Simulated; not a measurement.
# F6PtK2C, a composed functional: a self-consistent calculation at fixed positions

Program: an electronic-structure code (development build), plane waves with its own PAW datasets. The cell is a crystal's, with a point defect. It was generated, and needn't be a real material.

## Input

Lengths are in Å, energies in eV and positions fractional. Keys for the starting density, mixing and convergence are left out.

```yaml
crystal:
  lattice:
    - [5.806599, -0.001297, 0.002454]
    - [-2.904423, 5.035084, -0.009332]
    - [0.001977, -0.007539, 4.678776]
  atoms:
    - { symbol: F, position: [0.151213, 0.864782, 0.249362] }
    - { symbol: F, position: [0.181112, 0.335278, 0.260116] }
    - { symbol: F, position: [0.719715, 0.875471, 0.229972] }
    - { symbol: F, position: [0.834567, 0.169846, 0.717534] }
    - { symbol: F, position: [0.277856, 0.142191, 0.783617] }
    - { symbol: F, position: [0.839707, 0.706034, 0.740215] }
    - { symbol: Pt, position: [0.027768, 0.028945, 0.003274] }
    - { symbol: K, position: [0.353244, 0.681651, 0.763505] }
    - { symbol: K, position: [0.642652, 0.319501, 0.263304] }
    - { symbol: C, position: [0.990186, 0.019193, 0.470959] }
kpoints:
  mp_grid: { grid: [4, 4, 4], shift: [0.5, 0.0, 0.0] }
magnetization:
  spin_polarized: false
scf:
  occupations: { method: cold, width: 0.2469 }
  lower_state_search: "off"
hamiltonian:
  pseudopotentials: { kind: paw }
  xc: { exchange: b88, correlation: pbe }
basis:
  ecutwfc: 420
```

## Result

- Free energy: -20746.6581 eV per cell, -2074.6658 eV per atom (its zero depends on the PAW datasets)
- Energy extrapolated to zero smearing: -20746.6502 eV per cell
- Valence electrons: 82
- k-points at the start of the run: 32
- Spin: not polarised

Electrons near each atom are the smooth valence density's integral over a sphere (radii in Å: F 0.96, Pt 1.40, K 1.40, C 1.06). The spheres may overlap, only waves up to 11 Å⁻¹ are summed, and the values aren't ionic charges.

| Atom | Electrons |
|---|---|
| F 1 | 6.82 |
| F 2 | 6.77 |
| F 3 | 6.80 |
| F 4 | 6.69 |
| F 5 | 7.08 |
| F 6 | 6.71 |
| Pt 7 | 18.95 |
| K 8 | 7.82 |
| K 9 | 7.83 |
| C 10 | 3.29 |

Long-wave Fourier components of the smooth valence density, as its integral over the cell times exp(-iG·r), in electrons:

| h k l | d, Å | Re | Im |
|---|---|---|---|
| 0 1 0 | 5.034 | 22.5 | -3.64 |
| 1 -1 0 | 5.031 | 22.3 | 0.83 |
| 1 0 0 | 5.029 | 19.9 | -2.53 |
| 0 0 1 | 4.679 | 11.3 | -0.96 |
| 0 1 -1 | 3.433 | 13.5 | 0.40 |
| 1 -1 1 | 3.430 | 8.70 | -2.13 |
| 1 0 -1 | 3.427 | 8.14 | -4.18 |
| 1 0 1 | 3.424 | 8.20 | -4.66 |
| 1 -1 -1 | 3.422 | 13.3 | 0.46 |
| 0 1 1 | 3.422 | 7.40 | -1.28 |
| 1 -2 0 | 2.906 | 12.2 | -0.71 |
| 1 1 0 | 2.905 | 12.5 | -1.90 |
| 2 -1 0 | 2.903 | 12.7 | -3.77 |
| 0 2 0 | 2.517 | -6.28 | -1.07 |

This state isn't known to be the ground state.
